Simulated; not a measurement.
# O8P2H4Rb2, PBE: a self-consistent calculation at fixed positions

Program: an electronic-structure code (development build), plane waves with its own PAW datasets. The cell is strained, with displaced atoms. It was generated, and needn't be a real material.

## Input

Lengths are in Å, energies in eV and positions fractional. Keys for the starting density, mixing and convergence are left out.

```yaml
crystal:
  lattice:
    - [-0.034754, 5.481692, 3.709122]
    - [0.040428, -5.40815, 3.600748]
    - [5.258088, -0.074813, -3.650704]
  atoms:
    - { symbol: O, position: [0.283088, 0.052761, 0.066847] }
    - { symbol: O, position: [0.012387, 0.233097, 0.958948] }
    - { symbol: O, position: [0.972618, 0.247695, 0.468122] }
    - { symbol: O, position: [0.789198, 0.520731, 0.559478] }
    - { symbol: P, position: [0.000111, 0.000158, 0.009456] }
    - { symbol: P, position: [0.745709, 0.228352, 0.506498] }
    - { symbol: H, position: [0.268211, 0.927963, 0.919146] }
    - { symbol: H, position: [0.017231, 0.366879, 0.084293] }
    - { symbol: H, position: [0.115841, 0.220695, 0.584114] }
    - { symbol: H, position: [0.662857, 0.527893, 0.411598] }
    - { symbol: Rb, position: [0.519769, 0.527536, 0.021317] }
    - { symbol: Rb, position: [0.279004, 0.773153, 0.516202] }
    - { symbol: O, position: [0.963354, 0.021359, 0.212495] }
    - { symbol: O, position: [0.811454, 0.755717, 0.777522] }
    - { symbol: O, position: [0.516812, 0.052956, 0.278881] }
    - { symbol: O, position: [0.774916, 0.20459, 0.741539] }
kpoints:
  mp_grid: { grid: [4, 4, 4], shift: [0.0, 0.0, 0.5] }
magnetization:
  spin_polarized: false
scf:
  occupations: { method: fermi_dirac }
  lower_state_search: "off"
hamiltonian:
  pseudopotentials: { kind: paw }
  xc: pbe
basis:
  ecutwfc: 420
```

## Result

- Free energy: -12637.4296 eV per cell, -789.8394 eV per atom (its zero depends on the PAW datasets)
- Energy extrapolated to zero smearing: -12637.4114 eV per cell
- Valence electrons: 80
- k-points at the start of the run: 32
- Spin: not polarised

Electrons near each atom are the smooth valence density's integral over a sphere (radii in Å: O 0.95, P 1.39, H 0.66, Rb 1.40). The spheres may overlap, only waves up to 11 Å⁻¹ are summed, and the values aren't ionic charges.

| Atom | Electrons |
|---|---|
| O 1 | 6.01 |
| O 2 | 6.08 |
| O 3 | 5.96 |
| O 4 | 5.90 |
| P 5 | 10.41 |
| P 6 | 10.01 |
| H 7 | 1.01 |
| H 8 | 1.05 |
| H 9 | 0.77 |
| H 10 | 0.85 |
| Rb 11 | 7.47 |
| Rb 12 | 7.46 |
| O 13 | 6.12 |
| O 14 | 6.04 |
| O 15 | 6.12 |
| O 16 | 5.98 |

Long-wave Fourier components of the smooth valence density, as its integral over the cell times exp(-iG·r), in electrons:

| h k l | d, Å | Re | Im |
|---|---|---|---|
| 1 -1 0 | 5.444 | 0.48 | 1.96 |
| 1 0 -1 | 5.309 | 9.98 | -12.3 |
| 1 0 0 | 5.279 | 10.2 | 10.1 |
| 0 0 1 | 5.261 | 0.76 | -0.12 |
| 0 1 0 | 5.241 | 10.9 | -10.9 |
| 0 1 -1 | 5.200 | 10.5 | 8.51 |
| 1 -1 -1 | 3.810 | 20.4 | 1.21 |
| 1 -1 1 | 3.756 | 19.8 | -1.08 |
| 1 1 -1 | 3.654 | -0.61 | 0.21 |
| 2 -1 -1 | 3.139 | -13.4 | 4.53 |
| 2 -1 0 | 3.118 | 6.80 | 14.3 |
| 1 -2 0 | 3.095 | -15.8 | -5.36 |
| 1 -2 1 | 3.072 | 5.33 | -15.8 |
| 2 0 -1 | 3.063 | 14.6 | 14.1 |

This state isn't known to be the ground state.
